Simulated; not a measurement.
# Ga2Ti2Fe4, PBE: a self-consistent calculation at fixed positions

Program: an electronic-structure code (development build), plane waves with its own PAW datasets. The cell matches entry 1524873 of the Crystallography Open Database, at 1.011 times its volume per atom.

## Input

Lengths are in Å, energies in eV and positions fractional. Keys for the starting density, mixing and convergence are left out.

```yaml
crystal:
  lattice:
    - [0.0, 5.875162, 5.875162]
    - [2.937581, 0.0, 2.937581]
    - [2.937581, 2.937581, 0.0]
  atoms:
    - { symbol: Ga, position: [0.0, 0.0, 0.0] }
    - { symbol: Ga, position: [0.5, 0.0, 0.0] }
    - { symbol: Ti, position: [0.25, 0.5, 0.5], spin: 1, spin_axis: [0.20209, -0.95902, -0.19859] }
    - { symbol: Ti, position: [0.75, 0.5, 0.5], spin: 1, spin_axis: [-0.65165, -0.28097, 0.70457] }
    - { symbol: Fe, position: [0.125, 0.25, 0.25], spin: 4, spin_axis: [-0.85861, 0.41162, 0.30555] }
    - { symbol: Fe, position: [0.625, 0.25, 0.25], spin: 4, spin_axis: [0.19256, 0.13511, -0.97194] }
    - { symbol: Fe, position: [0.375, 0.75, 0.75], spin: 4, spin_axis: [0.99855, 0.05339, -0.00695] }
    - { symbol: Fe, position: [0.875, 0.75, 0.75], spin: 4, spin_axis: [0.56921, -0.12, -0.81339] }
kpoints:
  mp_grid: { grid: [3, 5, 5], shift: [0.0, 0.5, 0.5] }
magnetization:
  noncollinear: true
  spin_orbit: false
scf:
  occupations: { method: fermi_dirac, width: 0.0367 }
hamiltonian:
  pseudopotentials: { kind: paw }
  xc: pbe
basis:
  ecutwfc: 420
```

## Result

- Free energy: -30490.1854 eV per cell, -3811.2732 eV per atom (its zero depends on the PAW datasets)
- Energy extrapolated to zero smearing: -30490.1690 eV per cell
- Valence electrons: 114
- k-points at the start of the run: 45
- Spin: spinor wavefunctions
- Total spin moment of the cell: about (0.9, 0.9, -1.3) μB

Electrons near each atom are the smooth valence density's integral over a sphere (radii in Å: Ga 1.40, Ti 1.40, Fe 1.40). The spheres may overlap, only waves up to 11 Å⁻¹ are summed, and the values aren't ionic charges. The spin moments are the program's own, under a smooth weight round each atom that overlaps its neighbours', so an atom can show some of a neighbour's spin and they needn't add up to the total.

| Atom | Electrons | Spin moment (x, y, z), μB |
|---|---|---|
| Ga 1 | 12.54 | -0.01, -0.01, 0.01 |
| Ga 2 | 12.54 | -0.01, -0.01, 0.01 |
| Ti 3 | 11.35 | -0.12, -0.11, 0.16 |
| Ti 4 | 11.35 | -0.12, -0.11, 0.16 |
| Fe 5 | 16.05 | 0.30, 0.29, -0.41 |
| Fe 6 | 16.05 | 0.30, 0.29, -0.41 |
| Fe 7 | 16.05 | 0.30, 0.29, -0.42 |
| Fe 8 | 16.05 | 0.29, 0.29, -0.41 |

Long-wave Fourier components of the smooth valence density, as the integral over the cell of the density times exp(-iG·r), in electrons:

| h k l | d, Å | Re | Im |
|---|---|---|---|
| 0 0 1 | 3.392 | 3.37 | 0.00 |
| 0 1 0 | 3.392 | 3.37 | 0.00 |
| 2 0 0 | 3.392 | 3.37 | 0.00 |
| 2 1 1 | 3.392 | 3.37 | 0.00 |
| 0 1 1 | 2.938 | -13.0 | 0.00 |
| 2 0 1 | 2.938 | -13.0 | 0.00 |
| 2 1 0 | 2.938 | -13.0 | 0.00 |
| 0 1 -1 | 2.077 | 58.9 | 0.00 |
| 2 0 -1 | 2.077 | 58.9 | 0.00 |
| 2 1 2 | 2.077 | 58.9 | 0.00 |
| 2 2 1 | 2.077 | 58.9 | 0.00 |
| 2 -1 0 | 2.077 | 58.9 | 0.00 |
| 4 1 1 | 2.077 | 58.9 | 0.00 |
| 0 1 2 | 1.771 | 4.46 | 0.00 |

This state isn't known to be the ground state.
